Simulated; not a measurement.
# Hf4Si4Te4, PBE: a self-consistent calculation at fixed positions

Program: an electronic-structure code (development build), plane waves with its own PAW datasets. The cell is a slab in vacuum. It was generated, and needn't be a real material.

## Input

Lengths are in Å, energies in eV and positions fractional. Keys for the starting density, mixing and convergence are left out.

```yaml
crystal:
  lattice:
    - [3.77516, 0.0, 0.0]
    - [-0.367081, 10.098578, 0.0]
    - [0.0, 0.0, 23.04503758]
  atoms:
    - { symbol: Hf, position: [0.535323, 0.229976, 0.38335339] }
    - { symbol: Hf, position: [0.598731, 0.208322, 0.53549583] }
    - { symbol: Hf, position: [0.039558, 0.781361, 0.4685993] }
    - { symbol: Hf, position: [0.075285, 0.777452, 0.61236265] }
    - { symbol: Si, position: [0.061333, 0.998971, 0.37628445] }
    - { symbol: Si, position: [0.995489, 0.999901, 0.54076862] }
    - { symbol: Si, position: [0.554759, 0.983468, 0.45673332] }
    - { symbol: Si, position: [0.556319, 0.0004, 0.61343565] }
    - { symbol: Te, position: [0.442301, 0.640277, 0.36884297] }
    - { symbol: Te, position: [0.644176, 0.671735, 0.53308267] }
    - { symbol: Te, position: [0.069379, 0.372438, 0.46344069] }
    - { symbol: Te, position: [0.143338, 0.368646, 0.63115704] }
kpoints:
  mp_grid: { grid: [5, 2, 1], shift: [0.0, 0.5, 0.0] }
magnetization:
  spin_polarized: false
scf:
  occupations: { method: fermi_dirac }
  lower_state_search: "off"
hamiltonian:
  pseudopotentials: { kind: paw }
  xc: pbe
efield:
  axis: 3
  dipole_correction: true
basis:
  ecutwfc: 420
```

## Result

- Free energy: -93345.7992 eV per cell, -7778.8166 eV per atom (its zero depends on the PAW datasets)
- Energy extrapolated to zero smearing: -93345.6572 eV per cell
- Valence electrons: 184
- k-points at the start of the run: 5
- Spin: not polarised

Electrons near each atom are the smooth valence density's integral over a sphere (radii in Å: Hf 1.40, Si 1.40, Te 1.40). The spheres may overlap, only waves up to 11 Å⁻¹ are summed, and the values aren't ionic charges.

| Atom | Electrons |
|---|---|
| Hf 1 | 23.68 |
| Hf 2 | 23.81 |
| Hf 3 | 24.18 |
| Hf 4 | 23.87 |
| Si 5 | 2.99 |
| Si 6 | 3.54 |
| Si 7 | 3.34 |
| Si 8 | 3.22 |
| Te 9 | 13.94 |
| Te 10 | 14.51 |
| Te 11 | 14.14 |
| Te 12 | 13.92 |

Long-wave Fourier components of the smooth valence density, as its integral over the cell times exp(-iG·r), in electrons:

| h k l | d, Å | Re | Im |
|---|---|---|---|
| 0 0 1 | 23.045 | -155 | -0.45 |
| 0 0 2 | 11.523 | 84.8 | -0.26 |
| 0 1 0 | 10.099 | -4.50 | 3.61 |
| 0 1 1 | 9.249 | -8.25 | -2.60 |
| 0 1 -1 | 9.249 | 12.2 | -5.33 |
| 0 0 3 | 7.682 | -13.1 | 2.11 |
| 0 1 2 | 7.595 | 18.9 | 1.74 |
| 0 1 -2 | 7.595 | -12.2 | 7.62 |
| 0 1 3 | 6.114 | -18.8 | -0.51 |
| 0 1 -3 | 6.114 | 5.18 | -9.43 |
| 0 0 4 | 5.761 | -25.7 | -3.80 |
| 0 2 0 | 5.049 | -82.0 | 2.33 |
| 0 1 4 | 5.004 | 3.65 | -0.97 |
| 0 1 -4 | 5.004 | 6.61 | 9.63 |

This state isn't known to be the ground state.
